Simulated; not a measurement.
# Y3Ga3Mg3, PBE: a self-consistent calculation at fixed positions

Program: an electronic-structure code (development build), plane waves with its own PAW datasets. The cell is strained, with displaced atoms. It was generated, and needn't be a real material.

## Input

Lengths are in Å, energies in eV and positions fractional. Keys for the starting density, mixing and convergence are left out.

```yaml
crystal:
  lattice:
    - [3.617884, 6.240752, 0.092651]
    - [-3.551539, 6.202447, 0.046327]
    - [0.028172, 0.048796, 4.338993]
  atoms:
    - { symbol: "Y", position: [0.565813, 0.423592, 0.506801] }
    - { symbol: "Y", position: [0.430881, 0.996433, 0.498501] }
    - { symbol: "Y", position: [0.010415, 0.570201, 0.50078] }
    - { symbol: Ga, position: [0.33474, 0.34419, 0.99382] }
    - { symbol: Ga, position: [0.65315, 0.672329, 0.99971] }
    - { symbol: Ga, position: [0.997166, 0.000951, 0.51058] }
    - { symbol: Mg, position: [0.235388, 0.755111, 0.011293] }
    - { symbol: Mg, position: [0.752989, 0.990905, 0.991082] }
    - { symbol: Mg, position: [0.997199, 0.245903, 0.996461] }
kpoints:
  mp_grid: { grid: [3, 3, 4], shift: [0.5, 0.5, 0.5] }
magnetization:
  spin_polarized: false
scf:
  occupations: { method: fermi_dirac }
  lower_state_search: "off"
hamiltonian:
  pseudopotentials: { kind: paw }
  xc: pbe
basis:
  ecutwfc: 420
```

## Result

- Free energy: -28670.9351 eV per cell, -3185.6595 eV per atom (its zero depends on the PAW datasets)
- Energy extrapolated to zero smearing: -28670.9066 eV per cell
- Valence electrons: 102
- k-points at the start of the run: 18
- Spin: not polarised

Electrons near each atom are the smooth valence density's integral over a sphere (radii in Å: Y 1.40, Ga 1.40, Mg 1.40). The spheres may overlap, only waves up to 11 Å⁻¹ are summed, and the values aren't ionic charges.

| Atom | Electrons |
|---|---|
| Y 1 | 8.89 |
| Y 2 | 8.87 |
| Y 3 | 8.88 |
| Ga 4 | 12.24 |
| Ga 5 | 12.19 |
| Ga 6 | 12.15 |
| Mg 7 | 9.10 |
| Mg 8 | 9.07 |
| Mg 9 | 9.02 |

Long-wave Fourier components of the smooth valence density, as its integral over the cell times exp(-iG·r), in electrons:

| h k l | d, Å | Re | Im |
|---|---|---|---|
| 1 0 0 | 6.239 | 1.61 | -0.84 |
| 1 1 0 | 6.220 | 3.38 | 1.82 |
| 0 1 0 | 6.183 | 2.05 | 0.97 |
| 0 0 1 | 4.338 | 13.4 | 1.51 |
| 2 1 0 | 3.606 | 16.8 | -4.14 |
| 1 0 1 | 3.600 | -7.88 | 0.55 |
| 1 1 1 | 3.596 | -6.95 | -0.02 |
| 1 -1 0 | 3.584 | 15.4 | 6.68 |
| 1 2 0 | 3.573 | 14.1 | 2.24 |
| 0 1 1 | 3.551 | -6.04 | 1.61 |
| 0 1 -1 | 3.551 | -8.26 | 0.56 |
| 1 0 -1 | 3.525 | -6.24 | -0.30 |
| 1 1 -1 | 3.521 | -5.64 | -0.47 |
| 2 0 0 | 3.120 | 7.01 | -1.62 |

This state isn't known to be the ground state.
